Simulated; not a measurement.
# Br5AuC2H2, LDA with spin-orbit coupling: a self-consistent calculation at fixed positions

Program: an electronic-structure code (development build), plane waves with its own PAW datasets. The cell is a crystal's, with a point defect. It was generated, and needn't be a real material.

## Input

Lengths are in Å, energies in eV and positions fractional. Keys for the starting density, mixing and convergence are left out.

```yaml
crystal:
  lattice:
    - [3.166847, 5.338804, 0.118056]
    - [-3.171952, 5.341751, 0.048892]
    - [0.079688, 0.111054, 7.218877]
  atoms:
    - { symbol: Br, position: [0.688337, 0.93225, 0.999228] }
    - { symbol: Au, position: [0.063957, 0.632277, 0.499169] }
    - { symbol: Br, position: [0.366074, 0.690179, 0.003727] }
    - { symbol: Br, position: [0.305243, 0.064351, 0.496847] }
    - { symbol: Br, position: [0.94089, 0.366551, 0.997738] }
    - { symbol: Br, position: [0.630679, 0.31274, 0.496226] }
    - { symbol: C, position: [0.672674, 0.666454, 0.086437] }
    - { symbol: C, position: [0.338138, 0.330644, 0.583299] }
    - { symbol: H, position: [0.659994, 0.668907, 0.228449] }
    - { symbol: H, position: [0.337459, 0.328555, 0.733185] }
kpoints:
  mp_grid: { grid: [4, 4, 3], shift: [0.5, 0.0, 0.0] }
magnetization:
  noncollinear: true
  spin_orbit: true
scf:
  occupations: { method: fermi_dirac }
hamiltonian:
  pseudopotentials: { kind: paw_fr }
  xc: lda
basis:
  ecutwfc: 420
```

## Result

- Free energy: -26885.1033 eV per cell, -2688.5103 eV per atom (its zero depends on the PAW datasets)
- Energy extrapolated to zero smearing: -26885.1032 eV per cell
- Valence electrons: 64
- k-points at the start of the run: 24
- Spin: spinor wavefunctions, with every site's spin moment under 0.01 μB

Electrons near each atom are the smooth valence density's integral over a sphere (radii in Å: Br 1.40, Au 1.40, C 1.06, H 0.66). The spheres may overlap, only waves up to 11 Å⁻¹ are summed, and the values aren't ionic charges.

| Atom | Electrons |
|---|---|
| Br 1 | 6.32 |
| Au 2 | 17.87 |
| Br 3 | 6.14 |
| Br 4 | 6.21 |
| Br 5 | 6.18 |
| Br 6 | 6.24 |
| C 7 | 4.26 |
| C 8 | 4.26 |
| H 9 | 0.95 |
| H 10 | 0.86 |

Long-wave Fourier components of the smooth valence density, as its integral over the cell times exp(-iG·r), in electrons:

| h k l | d, Å | Re | Im |
|---|---|---|---|
| 0 0 1 | 7.215 | -11.4 | -0.40 |
| 0 1 0 | 5.453 | -12.9 | 8.09 |
| 1 0 0 | 5.446 | 4.76 | -4.58 |
| 1 1 0 | 5.338 | -8.85 | 10.1 |
| 1 0 1 | 4.421 | -5.78 | 14.1 |
| 0 1 -1 | 4.357 | 3.21 | 2.26 |
| 1 1 1 | 4.356 | -0.71 | -19.6 |
| 0 1 1 | 4.344 | 10.9 | 2.34 |
| 1 0 -1 | 4.276 | -13.0 | 13.6 |
| 1 1 -1 | 4.229 | 6.77 | -19.1 |
| 0 0 2 | 3.607 | 32.8 | -4.87 |
| 1 -1 0 | 3.169 | -10.5 | -3.79 |
| 1 2 0 | 3.105 | -6.92 | -8.29 |
| 2 1 0 | 3.101 | -1.05 | 8.62 |

This state isn't known to be the ground state.
